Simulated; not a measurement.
# Be2Cu2, r2SCAN0: a self-consistent calculation at fixed positions

Program: an electronic-structure code (development build), plane waves with its own PAW datasets. The cell is strained, with displaced atoms. It was generated, and needn't be a real material.

## Input

Lengths are in Å, energies in eV and positions fractional. Keys for the starting density, mixing and convergence are left out.

```yaml
crystal:
  lattice:
    - [2.674632, 0.066678, -2.647225]
    - [0.015775, 2.651543, -0.050904]
    - [2.728049, -0.035129, 2.700641]
  atoms:
    - { symbol: Be, position: [0.064735, 0.067796, 0.00171], spin: 0.0 }
    - { symbol: Be, position: [0.469632, 0.067907, 0.523071], spin: 0.0 }
    - { symbol: Cu, position: [0.032979, 0.463056, 0.512766], spin: 1.0 }
    - { symbol: Cu, position: [0.420784, 0.489044, 0.032033], spin: 1.0 }
kpoints:
  mp_grid: { grid: [3, 4, 3], shift: [0, 0, 0] }
magnetization:
  spin_polarized: true
scf:
  occupations: { method: fermi_dirac }
hamiltonian:
  pseudopotentials: { kind: paw }
  xc: r2scan0
basis:
  ecutwfc: 500
```

## Result

The hybrid ran on the mesh above. Its free energy and density were then corrected to a 5×7×5 mesh, by adding the change that an r2SCAN run showed between the two meshes.

- Free energy: -13443.1908 eV per cell, -3360.7977 eV per atom (its zero depends on the PAW datasets)
- Valence electrons: 42
- k-points at the start of the run: 19
- Spin: collinear
- Total spin moment of the cell: about -0.3 μB

Electrons near each atom are the smooth valence density's integral over a sphere (radii in Å: Be 1.31, Cu 1.40). The spheres may overlap, only waves up to 11 Å⁻¹ are summed, and the values aren't ionic charges. The spin moments are the program's own, from other spheres that don't overlap.

| Atom | Electrons | Spin moment, μB |
|---|---|---|
| Be 1 | 3.10 | -0.02 |
| Be 2 | 2.51 | -0.03 |
| Cu 3 | 19.22 | -0.03 |
| Cu 4 | 19.35 | -0.03 |

Long-wave Fourier components of the smooth valence density, as the integral over the cell of the density times exp(-iG·r), in electrons:

| h k l | d, Å | Re | Im |
|---|---|---|---|
| 0 0 1 | 3.838 | -0.26 | -1.79 |
| 1 0 0 | 3.761 | 1.56 | -11.5 |
| 1 0 1 | 2.701 | -25.8 | -0.30 |
| 1 0 -1 | 2.672 | -23.5 | -7.19 |
| 0 1 0 | 2.650 | -26.4 | -4.55 |
| 1 1 0 | 2.204 | -2.05 | 6.20 |
| 0 1 -1 | 2.200 | -0.15 | 0.50 |
| 0 1 1 | 2.162 | -0.02 | 3.45 |
| 1 -1 0 | 2.131 | 0.13 | 9.99 |
| 0 0 2 | 1.919 | 21.0 | -6.06 |
| 1 1 -1 | 1.919 | 18.8 | 8.78 |
| 1 1 1 | 1.903 | 21.0 | 3.30 |
| 2 0 0 | 1.881 | 15.6 | 4.70 |
| 1 -1 1 | 1.880 | 19.8 | -2.93 |

This state isn't known to be the ground state. The atoms' spin moments are those before the correction to the finer mesh.
